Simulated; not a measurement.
# Gd2Ag2, PBE: a self-consistent calculation at fixed positions

Program: an electronic-structure code (development build), plane waves with its own PAW datasets. The cell is disordered. It was generated, and needn't be a real material.

## Input

Lengths are in Å, energies in eV and positions fractional. Keys for the starting density, mixing and convergence are left out.

```yaml
crystal:
  lattice:
    - [5.50706, 0.871821, -0.463911]
    - [0.33303, 4.089548, -0.291569]
    - [-1.582403, -0.097873, 5.270976]
  atoms:
    - { symbol: Gd, position: [0.153058, 0.175885, 0.079923] }
    - { symbol: Gd, position: [0.539148, 0.128009, 0.740934] }
    - { symbol: Ag, position: [0.682034, 0.519126, 0.404032] }
    - { symbol: Ag, position: [0.119801, 0.74163, 0.475107] }
kpoints:
  mp_grid: { grid: [4, 5, 4], shift: [0.5, 0.5, 0.0] }
magnetization:
  spin_polarized: false
scf:
  occupations: { method: fermi_dirac }
  lower_state_search: "off"
hamiltonian:
  pseudopotentials: { kind: paw }
  xc: pbe
basis:
  ecutwfc: 420
```

## Result

- Free energy: -33831.5336 eV per cell, -8457.8834 eV per atom (its zero depends on the PAW datasets)
- Energy extrapolated to zero smearing: -33830.6627 eV per cell
- Valence electrons: 74
- k-points at the start of the run: 40
- Spin: not polarised

Electrons near each atom are the smooth valence density's integral over a sphere (radii in Å: Gd 1.40, Ag 1.40). The spheres may overlap, only waves up to 11 Å⁻¹ are summed, and the values aren't ionic charges.

| Atom | Electrons |
|---|---|
| Gd 1 | 15.83 |
| Gd 2 | 15.87 |
| Ag 3 | 18.02 |
| Ag 4 | 18.09 |

Long-wave Fourier components of the smooth valence density, as its integral over the cell times exp(-iG·r), in electrons:

| h k l | d, Å | Re | Im |
|---|---|---|---|
| 0 0 1 | 5.123 | -17.9 | -4.37 |
| 1 0 0 | 5.085 | -0.61 | -4.63 |
| 1 0 -1 | 4.481 | 3.93 | 3.90 |
| 0 1 0 | 3.992 | -0.99 | -3.97 |
| 1 1 0 | 3.534 | 1.75 | -2.81 |
| 1 1 -1 | 3.353 | 3.97 | -2.20 |
| 0 1 -1 | 3.185 | 9.21 | -35.2 |
| 0 1 1 | 3.114 | 21.2 | -9.53 |
| 1 0 1 | 3.104 | -0.46 | -20.7 |
| 1 -1 0 | 2.853 | -0.99 | -22.6 |
| 1 -1 -1 | 2.709 | 13.2 | 32.5 |
| 1 0 -2 | 2.700 | 32.2 | -4.85 |
| 2 0 -1 | 2.683 | 8.69 | -3.29 |
| 1 1 1 | 2.604 | -30.2 | -12.8 |

This state isn't known to be the ground state.
